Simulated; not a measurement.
# Hf, a composed functional: a self-consistent calculation at fixed positions

Program: an electronic-structure code (development build), plane waves with its own PAW datasets. The system is an isolated atom, molecule or cluster in a periodic box.

## Input

Lengths are in Å, energies in eV and positions fractional. Keys for the starting density, mixing and convergence are left out.

```yaml
crystal:
  lattice:
    - [8.03297, 0.0, 0.0]
    - [0.0, 8.03297, 0.0]
    - [0.0, 0.0, 8.03297]
  atoms:
    - { symbol: Hf, position: [0.5, 0.5, 0.5], spin: 2.0 }
kpoints:
  mp_grid: { grid: [1, 1, 1], shift: [0.0, 0.0, 0.0] }
magnetization:
  spin_polarized: true
scf:
  occupations: { method: fermi_dirac }
hamiltonian:
  pseudopotentials: { kind: paw }
  xc: { exchange: { slater: 0.36, rpw86: 0.64 }, correlation: lyp }
basis:
  ecutwfc: 420
```

## Result

- Free energy: -15631.2602 eV per cell, -15631.2602 eV per atom (its zero depends on the PAW datasets)
- Energy extrapolated to zero smearing: -15631.1602 eV per cell
- Valence electrons: 26
- k-points at the start of the run: 1
- Spin: collinear
- Total spin moment of the cell: about 2.0 μB

Electrons near each atom are the smooth valence density's integral over a sphere (radii in Å: Hf 1.40). The spheres may overlap, only waves up to 11 Å⁻¹ are summed, and the values aren't ionic charges. The spin moments are the program's own, from other spheres that don't overlap.

| Atom | Electrons | Spin moment, μB |
|---|---|---|
| Hf 1 | 23.67 | 1.98 |

Long-wave Fourier components of the smooth valence density, as its integral over the cell times exp(-iG·r), in electrons:

| h k l | d, Å | Re | Im |
|---|---|---|---|
| 0 0 1 | 8.033 | -24.1 | 0.00 |
| 0 1 0 | 8.033 | -24.1 | 0.00 |
| 1 0 0 | 8.033 | -24.1 | 0.00 |
| 0 1 1 | 5.680 | 22.6 | 0.00 |
| 0 1 -1 | 5.680 | 22.6 | 0.00 |
| 1 0 1 | 5.680 | 22.6 | 0.00 |
| 1 0 -1 | 5.680 | 22.6 | 0.00 |
| 1 1 0 | 5.680 | 22.6 | 0.00 |
| 1 -1 0 | 5.680 | 22.6 | 0.00 |
| 1 1 1 | 4.638 | -21.3 | 0.00 |
| 1 1 -1 | 4.638 | -21.3 | 0.00 |
| 1 -1 1 | 4.638 | -21.3 | 0.00 |
| 1 -1 -1 | 4.638 | -21.3 | 0.00 |
| 0 0 2 | 4.016 | 20.3 | 0.00 |

This state isn't known to be the ground state.
